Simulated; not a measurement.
# Fe2S2, PBE +U: a self-consistent calculation at fixed positions

Program: an electronic-structure code (development build), plane waves with its own PAW datasets. The cell is a known structure type with other elements put in, at an estimated volume. It was generated, and needn't be a real material.

## Input

Lengths are in Å, energies in eV and positions fractional. Keys for the starting density, mixing and convergence are left out.

```yaml
crystal:
  lattice:
    - [5.08344019, 2.54172009, 2.54172009]
    - [2.54172009, 5.08344019, 2.54172009]
    - [2.54172009, 2.54172009, 5.08344019]
  atoms:
    - { symbol: Fe, position: [0.0, 0.0, 0.0], spin: 4.0 }
    - { symbol: Fe, position: [0.5, 0.5, 0.5], spin: -4.0 }
    - { symbol: S, position: [0.25, 0.25, 0.25] }
    - { symbol: S, position: [0.75, 0.75, 0.75] }
kpoints:
  mp_grid: { grid: [6, 6, 6], shift: [0.5, 0.5, 0.5] }
magnetization:
  spin_polarized: true
scf:
  occupations: { method: fermi_dirac, width: 0.0261 }
hamiltonian:
  pseudopotentials: { kind: paw }
  xc: pbe
  hubbard:
    projectors: all-electron-ortho-atomic
    sites: [{ species: Fe, l: d, u_eff: 4.14 }]
basis:
  ecutwfc: 420
```

## Result

- Free energy: -10763.1068 eV per cell, -2690.7767 eV per atom (its zero depends on the PAW datasets)
- Energy extrapolated to zero smearing: -10763.1068 eV per cell
- Valence electrons: 44
- k-points at the start of the run: 108 (the crystal's symmetry wasn't imposed)
- Spin: collinear
- Total spin moment of the cell: about 0.0 μB

Electrons near each atom are the smooth valence density's integral over a sphere (radii in Å: Fe 1.40, S 1.32). The spheres may overlap, only waves up to 11 Å⁻¹ are summed, and the values aren't ionic charges. The spin moments are the program's own, from other spheres that don't overlap.

| Atom | Electrons | Spin moment, μB |
|---|---|---|
| Fe 1 | 15.11 | 3.47 |
| Fe 2 | 15.11 | -3.47 |
| S 3 | 5.49 | 0.00 |
| S 4 | 5.49 | 0.00 |

Long-wave Fourier components of the smooth valence density, as the integral over the cell of the density times exp(-iG·r), in electrons:

| h k l | d, Å | Re | Im |
|---|---|---|---|
| 0 0 1 | 3.065 | -0.09 | 0.00 |
| 0 1 0 | 3.065 | 0.09 | 0.00 |
| 0 1 1 | 2.935 | 17.3 | 0.00 |
| 1 0 1 | 2.935 | 17.2 | 0.00 |
| 1 1 0 | 2.935 | 17.2 | 0.00 |
| 2 2 2 | 2.935 | 17.1 | 0.00 |
| 1 1 2 | 2.542 | 24.1 | 0.00 |
| 1 2 1 | 2.542 | 24.1 | 0.00 |
| 2 1 1 | 2.542 | 24.2 | 0.00 |
| 2 1 2 | 2.332 | 0.10 | 0.00 |
| 2 2 1 | 2.332 | -0.10 | 0.00 |
| 2 2 3 | 1.957 | -0.11 | 0.00 |
| 2 3 2 | 1.957 | 0.11 | 0.00 |
| 0 1 -1 | 1.797 | 16.0 | 0.00 |

This state isn't known to be the ground state.
